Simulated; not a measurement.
# Si2Zr2O8, a composed functional: a self-consistent calculation at fixed positions

Program: an electronic-structure code (development build), plane waves with its own PAW datasets. The cell is a slab in vacuum. It was generated, and needn't be a real material.

## Input

Lengths are in Å, energies in eV and positions fractional. Keys for the starting density, mixing and convergence are left out.

```yaml
crystal:
  lattice:
    - [5.496347, 0.0, 0.0]
    - [-2.143848, -5.373739, 0.0]
    - [0.0, 0.0, 20.88299216]
  atoms:
    - { symbol: Si, position: [0.539466, 0.308737, 0.40702979] }
    - { symbol: Si, position: [0.986706, 0.300748, 0.51946081] }
    - { symbol: Zr, position: [0.06846, 0.830318, 0.41158694] }
    - { symbol: Zr, position: [0.529565, 0.793422, 0.52013362] }
    - { symbol: O, position: [0.962421, 0.043739, 0.47688454] }
    - { symbol: O, position: [0.468429, 0.049769, 0.44829988] }
    - { symbol: O, position: [0.718168, 0.221797, 0.56438206] }
    - { symbol: O, position: [0.715903, 0.674947, 0.59297021] }
    - { symbol: O, position: [0.631081, 0.562918, 0.44853362] }
    - { symbol: O, position: [0.301943, 0.3942, 0.56181029] }
    - { symbol: O, position: [0.279982, 0.854175, 0.59070526] }
    - { symbol: O, position: [0.125134, 0.588987, 0.48389919] }
kpoints:
  mp_grid: { grid: [4, 4, 1], shift: [0.0, 0.0, 0.0] }
magnetization:
  spin_polarized: false
scf:
  occupations: { method: fermi_dirac }
  lower_state_search: "off"
hamiltonian:
  pseudopotentials: { kind: paw }
  xc:
    exchange: { pbe: { weight: 1.0, kappa: 1.049, mu: 0.2149 } }
    correlation: lyp
efield:
  axis: 3
  dipole_correction: true
  amplitude: -0.105
basis:
  ecutwfc: 420
```

## Result

- Free energy: -14187.2565 eV per cell, -1182.2714 eV per atom (its zero depends on the PAW datasets)
- Energy extrapolated to zero smearing: -14187.0560 eV per cell
- Valence electrons: 80
- k-points at the start of the run: 10
- Spin: not polarised

Electrons near each atom are the smooth valence density's integral over a sphere (radii in Å: Si 1.40, Zr 1.40, O 0.95). The spheres may overlap, only waves up to 11 Å⁻¹ are summed, and the values aren't ionic charges.

| Atom | Electrons |
|---|---|
| Si 1 | 5.00 |
| Si 2 | 5.69 |
| Zr 3 | 9.92 |
| Zr 4 | 10.10 |
| O 5 | 5.80 |
| O 6 | 5.83 |
| O 7 | 5.60 |
| O 8 | 5.29 |
| O 9 | 5.82 |
| O 10 | 5.49 |
| O 11 | 5.27 |
| O 12 | 5.78 |

Long-wave Fourier components of the smooth valence density, as its integral over the cell times exp(-iG·r), in electrons:

| h k l | d, Å | Re | Im |
|---|---|---|---|
| 0 0 1 | 20.883 | -72.9 | -0.25 |
| 0 0 2 | 10.441 | 54.0 | 0.10 |
| 0 0 3 | 6.961 | -30.0 | 0.16 |
| 0 1 0 | 5.374 | 3.28 | 13.9 |
| 0 0 4 | 5.221 | 7.87 | 0.29 |
| 0 1 1 | 5.204 | -2.44 | -14.9 |
| 0 1 -1 | 5.204 | -3.31 | -9.58 |
| 1 0 0 | 5.105 | -5.85 | -0.72 |
| 1 0 1 | 4.959 | 4.28 | -3.54 |
| 1 0 -1 | 4.959 | 6.75 | 4.61 |
| 0 1 2 | 4.778 | 0.45 | 12.6 |
| 0 1 -2 | 4.778 | 3.14 | 3.23 |
| 1 -1 0 | 4.663 | -1.43 | -2.44 |
| 1 0 2 | 4.586 | -2.61 | 6.90 |

This state isn't known to be the ground state.
